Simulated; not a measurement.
# CrF6Mg, r2SCAN +U: a self-consistent calculation at fixed positions

Program: an electronic-structure code (development build), plane waves with its own PAW datasets. The cell is strained, with displaced atoms. It was generated, and needn't be a real material.

## Input

Lengths are in Å, energies in eV and positions fractional. Keys for the starting density, mixing and convergence are left out.

```yaml
crystal:
  lattice:
    - [4.885825, -0.004677, 0.013356]
    - [-2.446963, 4.239421, -0.018832]
    - [0.014194, -2.836796, 4.273731]
  atoms:
    - { symbol: Cr, position: [0.025963, 0.011738, 0.013965] }
    - { symbol: F, position: [0.253551, 0.899951, 0.760454] }
    - { symbol: F, position: [0.866777, 0.10489, 0.762543] }
    - { symbol: F, position: [0.655723, 0.519837, 0.759521] }
    - { symbol: F, position: [0.760311, 0.100099, 0.252281] }
    - { symbol: F, position: [0.157606, 0.910027, 0.257618] }
    - { symbol: F, position: [0.346885, 0.498675, 0.246624] }
    - { symbol: Mg, position: [0.511701, 0.009468, 0.508517] }
kpoints:
  mp_grid: { grid: [5, 5, 4], shift: [0.0, 0.0, 0.0] }
magnetization:
  spin_polarized: true
scf:
  occupations: { method: fermi_dirac, width: 0.1471 }
hamiltonian:
  pseudopotentials: { kind: paw }
  xc: r2scan
  hubbard:
    projectors: all-electron-ortho-atomic
    sites: [{ species: Cr, l: d, u_eff: 4.38 }]
basis:
  ecutwfc: 500
```

## Result

- Free energy: -10171.7870 eV per cell, -1271.4734 eV per atom (its zero depends on the PAW datasets)
- Energy extrapolated to zero smearing: -10171.7862 eV per cell
- Valence electrons: 66
- k-points at the start of the run: 51
- Spin: collinear
- Total spin moment of the cell: about 2.0 μB

Electrons near each atom are the smooth valence density's integral over a sphere (radii in Å: Cr 1.40, F 0.96, Mg 1.40). The spheres may overlap, only waves up to 11 Å⁻¹ are summed, and the values aren't ionic charges. The spin moments are the program's own, from other spheres that don't overlap.

| Atom | Electrons | Spin moment, μB |
|---|---|---|
| Cr 1 | 15.43 | 1.63 |
| F 2 | 6.83 | 0.00 |
| F 3 | 6.80 | -0.01 |
| F 4 | 6.80 | -0.01 |
| F 5 | 6.81 | -0.01 |
| F 6 | 6.83 | 0.00 |
| F 7 | 6.84 | 0.00 |
| Mg 8 | 10.97 | 0.00 |

Eigenvalues of the Hubbard occupation matrices (spin up; spin down):

- Cr 1 3d: 0.26 0.33 0.33 0.97 0.97; 0.12 0.12 0.16 0.28 0.28

Long-wave Fourier components of the smooth valence density, as its integral over the cell times exp(-iG·r), in electrons:

| h k l | d, Å | Re | Im |
|---|---|---|---|
| 0 0 1 | 4.266 | 3.74 | -0.52 |
| 0 1 -1 | 4.029 | 3.50 | 0.39 |
| 1 0 0 | 4.018 | 3.30 | -1.59 |
| 1 -1 0 | 4.013 | 3.70 | -0.12 |
| 1 -1 1 | 3.545 | 24.5 | -1.62 |
| 1 0 -1 | 3.525 | 24.4 | -0.88 |
| 0 1 0 | 3.523 | 24.7 | -0.97 |
| 0 1 -2 | 2.560 | 8.59 | -0.34 |
| 1 0 1 | 2.554 | 8.16 | -2.38 |
| 1 -1 -1 | 2.544 | 8.74 | 0.08 |
| 1 -2 1 | 2.447 | 1.53 | -1.37 |
| 1 1 -1 | 2.443 | 1.53 | -1.46 |
| 2 -1 0 | 2.443 | 1.52 | -0.91 |
| 1 -1 2 | 2.198 | 0.67 | -1.77 |

This state isn't known to be the ground state.
